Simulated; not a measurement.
# Pt12Y4, r2SCAN: a self-consistent calculation at fixed positions

Program: an electronic-structure code (development build), plane waves with its own PAW datasets. The cell is a slab in vacuum. It was generated, and needn't be a real material.

## Input

Lengths are in Å, energies in eV and positions fractional. Keys for the starting density, mixing and convergence are left out.

```yaml
crystal:
  lattice:
    - [4.119021, 0.0, 0.0]
    - [-0.021779, 5.986982, 0.0]
    - [0.0, 0.0, 27.36007065]
  atoms:
    - { symbol: Pt, position: [0.966061, 0.109092, 0.3704119] }
    - { symbol: Pt, position: [0.005351, 0.643228, 0.46520901] }
    - { symbol: Pt, position: [0.975916, 0.12273, 0.57607195] }
    - { symbol: Pt, position: [0.920127, 0.631015, 0.68832912] }
    - { symbol: Pt, position: [0.458047, 0.839857, 0.31067171] }
    - { symbol: Pt, position: [0.497232, 0.341392, 0.42017425] }
    - { symbol: Pt, position: [0.481265, 0.876484, 0.52987355] }
    - { symbol: Pt, position: [0.42137, 0.354009, 0.63877967] }
    - { symbol: Pt, position: [0.518661, 0.418495, 0.31346246] }
    - { symbol: Pt, position: [0.436278, 0.880245, 0.41703456] }
    - { symbol: Pt, position: [0.446955, 0.421487, 0.52193018] }
    - { symbol: Pt, position: [0.475433, 0.856446, 0.62848594] }
    - { symbol: "Y", position: [0.966573, 0.600504, 0.36903536] }
    - { symbol: "Y", position: [0.006346, 0.11714, 0.47229618] }
    - { symbol: "Y", position: [0.936075, 0.598599, 0.57690818] }
    - { symbol: "Y", position: [0.936106, 0.100333, 0.68932829] }
kpoints:
  mp_grid: { grid: [5, 3, 1], shift: [0.0, 0.0, 0.0] }
magnetization:
  spin_polarized: false
scf:
  occupations: { method: fermi_dirac }
  lower_state_search: "off"
hamiltonian:
  pseudopotentials: { kind: paw }
  xc: r2scan
efield:
  axis: 3
  dipole_correction: true
basis:
  ecutwfc: 500
```

## Result

- Free energy: -165888.3803 eV per cell, -10368.0238 eV per atom (its zero depends on the PAW datasets)
- Energy extrapolated to zero smearing: -165888.2065 eV per cell
- Valence electrons: 260
- k-points at the start of the run: 8
- Spin: not polarised

Electrons near each atom are the smooth valence density's integral over a sphere (radii in Å: Pt 1.40, Y 1.40). The spheres may overlap, only waves up to 11 Å⁻¹ are summed, and the values aren't ionic charges.

| Atom | Electrons |
|---|---|
| Pt 1 | 16.94 |
| Pt 2 | 17.07 |
| Pt 3 | 16.95 |
| Pt 4 | 16.84 |
| Pt 5 | 16.83 |
| Pt 6 | 17.05 |
| Pt 7 | 17.03 |
| Pt 8 | 16.90 |
| Pt 9 | 16.93 |
| Pt 10 | 17.08 |
| Pt 11 | 17.04 |
| Pt 12 | 16.96 |
| Y 13 | 9.11 |
| Y 14 | 9.09 |
| Y 15 | 9.03 |
| Y 16 | 8.80 |

Long-wave Fourier components of the smooth valence density, as its integral over the cell times exp(-iG·r), in electrons:

| h k l | d, Å | Re | Im |
|---|---|---|---|
| 0 0 1 | 27.360 | -188 | -5.01 |
| 0 0 2 | 13.680 | 42.7 | 5.01 |
| 0 0 3 | 9.120 | 47.4 | -1.58 |
| 0 0 4 | 6.840 | -36.1 | 0.49 |
| 0 1 0 | 5.987 | -2.75 | 8.93 |
| 0 1 1 | 5.849 | -2.20 | -4.99 |
| 0 1 -1 | 5.849 | 0.53 | -2.51 |
| 0 1 2 | 5.485 | 6.79 | -3.02 |
| 0 1 -2 | 5.485 | 3.76 | -4.04 |
| 0 0 5 | 5.472 | -12.3 | -2.96 |
| 0 1 3 | 5.005 | -0.25 | 2.86 |
| 0 1 -3 | 5.005 | -0.71 | -2.44 |
| 0 0 6 | 4.560 | 21.8 | 2.77 |
| 0 1 4 | 4.505 | -16.3 | 5.07 |

This state isn't known to be the ground state.
